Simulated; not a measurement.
# Cs2La2Cd2Ge6, a composed functional: a self-consistent calculation at fixed positions

Program: an electronic-structure code (development build), plane waves with its own PAW datasets. The cell is a known structure type with other elements put in, at an estimated volume, with no exact symmetry. It was generated, and needn't be a real material.

## Input

Lengths are in Å, energies in eV and positions fractional. Keys for the starting density, mixing and convergence are left out.

```yaml
crystal:
  lattice:
    - [4.15353667, -0.00718578, 0.01688688]
    - [2.08970215, -7.58722887, 0.06482934]
    - [-0.04429317, 0.08215754, -10.74171664]
  atoms:
    - { symbol: Cs, position: [0.743148, 0.502255, 0.732487] }
    - { symbol: Cs, position: [0.275099, 0.50347, 0.264186] }
    - { symbol: La, position: [0.053181, 0.999107, 0.488402] }
    - { symbol: La, position: [0.951257, 0.999769, 0.001288] }
    - { symbol: Cd, position: [0.48284, 0.07431, 0.765718] }
    - { symbol: Cd, position: [0.561365, 0.92795, 0.246607] }
    - { symbol: Ge, position: [0.079932, 0.871146, 0.745304] }
    - { symbol: Ge, position: [0.919838, 0.1554, 0.245568] }
    - { symbol: Ge, position: [0.322193, 0.254245, 0.519655] }
    - { symbol: Ge, position: [0.639685, 0.764894, 0.027381] }
    - { symbol: Ge, position: [0.560881, 0.739916, 0.453335] }
    - { symbol: Ge, position: [0.371001, 0.278689, 0.943966] }
kpoints:
  mp_grid: { grid: [5, 3, 2], shift: [0.0, 0.5, 0.0] }
magnetization:
  spin_polarized: false
scf:
  occupations: { method: fermi_dirac }
  lower_state_search: "off"
hamiltonian:
  pseudopotentials: { kind: paw }
  xc: { exchange: { slater: 0.39, b88: 0.61 }, correlation: pbe }
basis:
  ecutwfc: 420
```

## Result

- Free energy: -65451.9423 eV per cell, -5454.3285 eV per atom (its zero depends on the PAW datasets)
- Energy extrapolated to zero smearing: -65451.7678 eV per cell
- Valence electrons: 164
- k-points at the start of the run: 16
- Spin: not polarised

Electrons near each atom are the smooth valence density's integral over a sphere (radii in Å: Cs 1.40, La 1.40, Cd 1.40, Ge 1.40). The spheres may overlap, only waves up to 11 Å⁻¹ are summed, and the values aren't ionic charges.

| Atom | Electrons |
|---|---|
| Cs 1 | 6.68 |
| Cs 2 | 6.71 |
| La 3 | 8.56 |
| La 4 | 8.50 |
| Cd 5 | 19.01 |
| Cd 6 | 18.95 |
| Ge 7 | 12.89 |
| Ge 8 | 12.86 |
| Ge 9 | 12.78 |
| Ge 10 | 12.90 |
| Ge 11 | 12.89 |
| Ge 12 | 12.78 |

Long-wave Fourier components of the smooth valence density, as its integral over the cell times exp(-iG·r), in electrons:

| h k l | d, Å | Re | Im |
|---|---|---|---|
| 0 0 1 | 10.741 | 0.35 | -0.82 |
| 0 1 0 | 7.583 | 51.0 | -1.12 |
| 0 1 -1 | 6.239 | -4.63 | -0.06 |
| 0 1 1 | 6.151 | 11.3 | -0.09 |
| 0 0 2 | 5.370 | -12.4 | 9.60 |
| 0 1 -2 | 4.414 | -25.3 | 1.27 |
| 0 1 2 | 4.352 | -17.9 | 2.20 |
| 1 1 0 | 4.009 | -26.6 | -0.16 |
| 1 0 0 | 4.003 | -30.2 | -1.23 |
| 0 2 0 | 3.792 | -8.52 | 5.36 |
| 1 1 -1 | 3.771 | 9.89 | 11.3 |
| 1 0 -1 | 3.755 | -16.7 | 10.3 |
| 1 0 1 | 3.746 | 14.4 | 10.4 |
| 1 1 1 | 3.742 | -17.6 | 10.8 |

This state isn't known to be the ground state.
